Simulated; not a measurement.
# Ga2Mo6, a composed functional: a self-consistent calculation at fixed positions

Program: an electronic-structure code (development build), plane waves with its own PAW datasets. The cell matches entry 4003977 of the Crystallography Open Database, at 1.039 times its volume per atom.

## Input

Lengths are in Å, energies in eV and positions fractional. Keys for the starting density, mixing and convergence are left out.

```yaml
crystal:
  lattice:
    - [5.00146718, 0.0, 0.0]
    - [0.0, 5.00146718, 0.0]
    - [0.0, 0.0, 5.00146718]
  atoms:
    - { symbol: Ga, position: [0.0, 0.0, 0.0] }
    - { symbol: Ga, position: [0.5, 0.5, 0.5] }
    - { symbol: Mo, position: [0.25, 0.0, 0.5] }
    - { symbol: Mo, position: [0.5, 0.75, 0.0] }
    - { symbol: Mo, position: [0.75, 0.0, 0.5] }
    - { symbol: Mo, position: [0.5, 0.25, 0.0] }
    - { symbol: Mo, position: [0.0, 0.5, 0.75] }
    - { symbol: Mo, position: [0.0, 0.5, 0.25] }
kpoints:
  mp_grid: { grid: [4, 4, 4], shift: [0.0, 0.0, 0.0] }
magnetization:
  spin_polarized: false
scf:
  occupations: { method: fermi_dirac, width: 0.021 }
  lower_state_search: "off"
hamiltonian:
  pseudopotentials: { kind: paw }
  xc:
    exchange: { pbe: { weight: 1.0, kappa: 0.99, mu: 0.2378 } }
    correlation: pbe
basis:
  ecutwfc: 420
```

## Result

- Free energy: -37414.9998 eV per cell, -4676.8750 eV per atom (its zero depends on the PAW datasets)
- Energy extrapolated to zero smearing: -37414.9959 eV per cell
- Valence electrons: 110
- k-points at the start of the run: 10
- Spin: not polarised

Electrons near each atom are the smooth valence density's integral over a sphere (radii in Å: Ga 1.40, Mo 1.40). The spheres may overlap, only waves up to 11 Å⁻¹ are summed, and the values aren't ionic charges.

| Atom | Electrons |
|---|---|
| Ga 1 | 12.50 |
| Ga 2 | 12.50 |
| Mo 3 | 12.75 |
| Mo 4 | 12.75 |
| Mo 5 | 12.75 |
| Mo 6 | 12.75 |
| Mo 7 | 12.75 |
| Mo 8 | 12.75 |

Long-wave Fourier components of the smooth valence density, as its integral over the cell times exp(-iG·r), in electrons:

| h k l | d, Å | Re | Im |
|---|---|---|---|
| 0 1 1 | 3.537 | 1.77 | 0.00 |
| 0 1 -1 | 3.537 | 1.77 | 0.00 |
| 1 0 1 | 3.537 | 1.77 | 0.00 |
| 1 0 -1 | 3.537 | 1.77 | 0.00 |
| 1 1 0 | 3.537 | 1.77 | 0.00 |
| 1 -1 0 | 3.537 | 1.77 | 0.00 |
| 0 0 2 | 2.501 | 28.7 | 0.00 |
| 0 2 0 | 2.501 | 28.7 | 0.00 |
| 2 0 0 | 2.501 | 28.7 | 0.00 |
| 0 1 2 | 2.237 | 20.9 | 0.00 |
| 0 1 -2 | 2.237 | 20.9 | 0.00 |
| 0 2 1 | 2.237 | -20.9 | 0.00 |
| 0 2 -1 | 2.237 | -20.9 | 0.00 |
| 1 0 2 | 2.237 | -20.9 | 0.00 |

This state isn't known to be the ground state.
